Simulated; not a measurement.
# B3Dy2Ni6, PBE: a self-consistent calculation at fixed positions

Program: an electronic-structure code (development build), plane waves with its own PAW datasets. The cell is a crystal's, with a point defect. It was generated, and needn't be a real material.

## Input

Lengths are in Å, energies in eV and positions fractional. Keys for the starting density, mixing and convergence are left out.

```yaml
crystal:
  lattice:
    - [4.920098, 0.046834, -0.064261]
    - [-2.41949, 4.008512, 0.011131]
    - [-0.082956, -0.031302, 6.105515]
  atoms:
    - { symbol: B, position: [0.321594, 0.674166, 0.992157] }
    - { symbol: B, position: [0.336816, 0.668509, 0.488707] }
    - { symbol: B, position: [0.675506, 0.331637, 0.50719] }
    - { symbol: Dy, position: [0.013657, 0.024875, 0.012626] }
    - { symbol: Dy, position: [0.011712, 0.998182, 0.504473] }
    - { symbol: Ni, position: [0.491978, 0.003634, 0.267975] }
    - { symbol: Ni, position: [0.502228, 0.989434, 0.747729] }
    - { symbol: Ni, position: [0.501377, 0.496738, 0.245598] }
    - { symbol: Ni, position: [0.495276, 0.512725, 0.747534] }
    - { symbol: Ni, position: [0.003415, 0.515103, 0.264601] }
    - { symbol: Ni, position: [0.008526, 0.506017, 0.753757] }
kpoints:
  mp_grid: { grid: [4, 5, 3], shift: [0.5, 0.0, 0.0] }
magnetization:
  spin_polarized: false
scf:
  occupations: { method: fermi_dirac }
  lower_state_search: "off"
hamiltonian:
  pseudopotentials: { kind: paw }
  xc: pbe
basis:
  ecutwfc: 420
```

## Result

- Free energy: -56712.8650 eV per cell, -5155.7150 eV per atom (its zero depends on the PAW datasets)
- Energy extrapolated to zero smearing: -56712.1034 eV per cell
- Valence electrons: 157
- k-points at the start of the run: 30
- Spin: not polarised

Electrons near each atom are the smooth valence density's integral over a sphere (radii in Å: B 1.15, Dy 1.40, Ni 1.38). The spheres may overlap, only waves up to 11 Å⁻¹ are summed, and the values aren't ionic charges.

| Atom | Electrons |
|---|---|
| B 1 | 3.16 |
| B 2 | 3.27 |
| B 3 | 3.16 |
| Dy 4 | 18.13 |
| Dy 5 | 18.21 |
| Ni 6 | 18.53 |
| Ni 7 | 18.50 |
| Ni 8 | 18.30 |
| Ni 9 | 18.36 |
| Ni 10 | 18.39 |
| Ni 11 | 18.40 |

Long-wave Fourier components of the smooth valence density, as its integral over the cell times exp(-iG·r), in electrons:

| h k l | d, Å | Re | Im |
|---|---|---|---|
| 0 0 1 | 6.104 | -5.58 | -0.66 |
| 1 0 0 | 4.235 | -3.00 | -6.29 |
| 1 -1 0 | 4.163 | -3.51 | 1.90 |
| 0 1 0 | 4.031 | -3.20 | 3.14 |
| 1 0 -1 | 3.526 | 1.60 | -0.89 |
| 1 -1 -1 | 3.467 | 9.03 | 4.63 |
| 1 0 1 | 3.435 | 1.42 | -2.43 |
| 1 -1 1 | 3.412 | -1.62 | 2.56 |
| 0 1 -1 | 3.379 | 1.58 | -0.23 |
| 0 1 1 | 3.349 | -2.40 | -1.68 |
| 0 0 2 | 3.052 | -51.9 | 2.17 |
| 1 0 -2 | 2.510 | 44.5 | 0.02 |
| 1 -1 -2 | 2.482 | 43.6 | 8.89 |
| 2 -1 0 | 2.459 | -0.25 | -2.50 |

This state isn't known to be the ground state.
